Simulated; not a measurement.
# NbNi3, a composed functional: a self-consistent calculation at fixed positions

Program: an electronic-structure code (development build), plane waves with its own PAW datasets. The cell matches entry 1521755 of the Crystallography Open Database, at 0.963 times its volume per atom.

## Input

Lengths are in Å, energies in eV and positions fractional. Keys for the starting density, mixing and convergence are left out.

```yaml
crystal:
  lattice:
    - [-1.78733572, 1.78733572, 3.65860709]
    - [1.78733572, -1.78733572, 3.65860709]
    - [1.78733572, 1.78733572, -3.65860709]
  atoms:
    - { symbol: Nb, position: [0.0, 0.0, 0.0] }
    - { symbol: Ni, position: [0.5, 0.5, 0.0] }
    - { symbol: Ni, position: [0.75, 0.25, 0.5] }
    - { symbol: Ni, position: [0.25, 0.75, 0.5] }
kpoints:
  mp_grid: { grid: [6, 6, 7], shift: [0.5, 0.5, 0.5] }
magnetization:
  spin_polarized: false
scf:
  occupations: { method: fermi_dirac }
  lower_state_search: "off"
hamiltonian:
  pseudopotentials: { kind: paw }
  xc:
    exchange: { pbe: { weight: 1.0, kappa: 0.808, mu: 0.1501 } }
    correlation: pbe
basis:
  ecutwfc: 420
```

## Result

- Free energy: -21941.5207 eV per cell, -5485.3802 eV per atom (its zero depends on the PAW datasets)
- Energy extrapolated to zero smearing: -21941.4892 eV per cell
- Valence electrons: 67
- k-points at the start of the run: 75
- Spin: not polarised

Electrons near each atom are the smooth valence density's integral over a sphere (radii in Å: Nb 1.40, Ni 1.38). The spheres may overlap, only waves up to 11 Å⁻¹ are summed, and the values aren't ionic charges.

| Atom | Electrons |
|---|---|
| Nb 1 | 11.74 |
| Ni 2 | 18.20 |
| Ni 3 | 18.15 |
| Ni 4 | 18.15 |

Long-wave Fourier components of the smooth valence density, as the integral over the cell of the density times exp(-iG·r), in electrons:

| h k l | d, Å | Re | Im |
|---|---|---|---|
| 1 1 -1 | 3.659 | -6.60 | 0.00 |
| 1 0 -1 | 3.212 | -6.78 | 0.00 |
| 0 1 0 | 3.212 | -6.78 | 0.00 |
| 0 1 -1 | 3.212 | -6.78 | 0.00 |
| 1 0 0 | 3.212 | -6.78 | 0.00 |
| 0 0 1 | 2.528 | -6.94 | 0.00 |
| 1 -1 0 | 2.528 | -6.94 | 0.00 |
| 0 2 -1 | 2.080 | 36.2 | 0.00 |
| 1 1 0 | 2.080 | 36.2 | 0.00 |
| 1 1 -2 | 2.080 | 36.2 | 0.00 |
| 2 0 -1 | 2.080 | 36.2 | 0.00 |
| 2 1 -2 | 2.015 | -6.75 | 0.00 |
| 1 2 -2 | 2.015 | -6.75 | 0.00 |
| 1 2 -1 | 2.015 | -6.75 | 0.00 |

This state isn't known to be the ground state. Spin polarisation was switched off, and a magnetic state may lie much lower.
